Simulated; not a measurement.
# Pb2B4O8, r2SCAN: a self-consistent calculation at fixed positions

Program: an electronic-structure code (development build), plane waves with its own PAW datasets. The cell is a known structure type with other elements put in, at an estimated volume. It was generated, and needn't be a real material.

## Input

Lengths are in Å, energies in eV and positions fractional. Keys for the starting density, mixing and convergence are left out.

```yaml
crystal:
  lattice:
    - [-7.855656, 0.0, 0.0]
    - [0.0, 0.0, 4.782102]
    - [0.0, 4.316717, 2.391051]
  atoms:
    - { symbol: Pb, position: [0.75, 0.9697, 0.0564] }
    - { symbol: Pb, position: [0.25, 0.0261, 0.9436] }
    - { symbol: B, position: [0.9476, 0.2871, 0.3452] }
    - { symbol: B, position: [0.0524, 0.6323, 0.6548] }
    - { symbol: B, position: [0.5524, 0.2871, 0.3452] }
    - { symbol: B, position: [0.4476, 0.6323, 0.6548] }
    - { symbol: O, position: [0.9405, 0.631, 0.3652] }
    - { symbol: O, position: [0.0595, 0.9962, 0.6348] }
    - { symbol: O, position: [0.5595, 0.631, 0.3652] }
    - { symbol: O, position: [0.4405, 0.9962, 0.6348] }
    - { symbol: O, position: [0.0, 0.3257, 0.0] }
    - { symbol: O, position: [0.5, 0.3257, 0.0] }
    - { symbol: O, position: [0.75, 0.1309, 0.3812] }
    - { symbol: O, position: [0.25, 0.5121, 0.6188] }
kpoints:
  mp_grid: { grid: [3, 4, 4], shift: [0.5, 0.0, 0.5] }
magnetization:
  spin_polarized: false
scf:
  occupations: { method: gaussian, width: 0.0898 }
  lower_state_search: "off"
hamiltonian:
  pseudopotentials: { kind: paw }
  xc: r2scan
basis:
  ecutwfc: 500
```

## Result

- Free energy: -29017.3751 eV per cell, -2072.6697 eV per atom (its zero depends on the PAW datasets)
- Energy extrapolated to zero smearing: -29017.3751 eV per cell
- Valence electrons: 88
- k-points at the start of the run: 12
- Spin: not polarised

Electrons near each atom are the smooth valence density's integral over a sphere (radii in Å: Pb 1.40, B 1.15, O 0.95). The spheres may overlap, only waves up to 11 Å⁻¹ are summed, and the values aren't ionic charges.

| Atom | Electrons |
|---|---|
| Pb 1 | 12.16 |
| Pb 2 | 12.16 |
| B 3 | 2.99 |
| B 4 | 2.99 |
| B 5 | 2.99 |
| B 6 | 2.99 |
| O 7 | 5.74 |
| O 8 | 5.74 |
| O 9 | 5.74 |
| O 10 | 5.74 |
| O 11 | 5.74 |
| O 12 | 5.74 |
| O 13 | 5.79 |
| O 14 | 5.79 |

Long-wave Fourier components of the smooth valence density, as its integral over the cell times exp(-iG·r), in electrons:

| h k l | d, Å | Re | Im |
|---|---|---|---|
| 0 0 1 | 4.317 | 3.73 | 0.00 |
| 0 1 0 | 4.183 | 13.2 | -5.24 |
| 0 1 1 | 4.183 | 13.2 | -5.24 |
| 2 0 0 | 3.928 | 1.00 | 0.00 |
| 1 0 1 | 3.783 | 19.9 | 0.00 |
| 1 0 -1 | 3.783 | -19.9 | 0.00 |
| 1 1 0 | 3.692 | 0.03 | 2.64 |
| 1 1 1 | 3.692 | -0.03 | -2.64 |
| 1 -1 0 | 3.692 | -0.03 | 2.64 |
| 1 -1 -1 | 3.692 | 0.03 | -2.64 |
| 2 0 1 | 2.905 | -8.54 | 0.00 |
| 2 0 -1 | 2.905 | -8.54 | 0.00 |
| 2 1 0 | 2.863 | -16.1 | -0.61 |
| 2 1 1 | 2.863 | -16.1 | -0.61 |

This state isn't known to be the ground state.
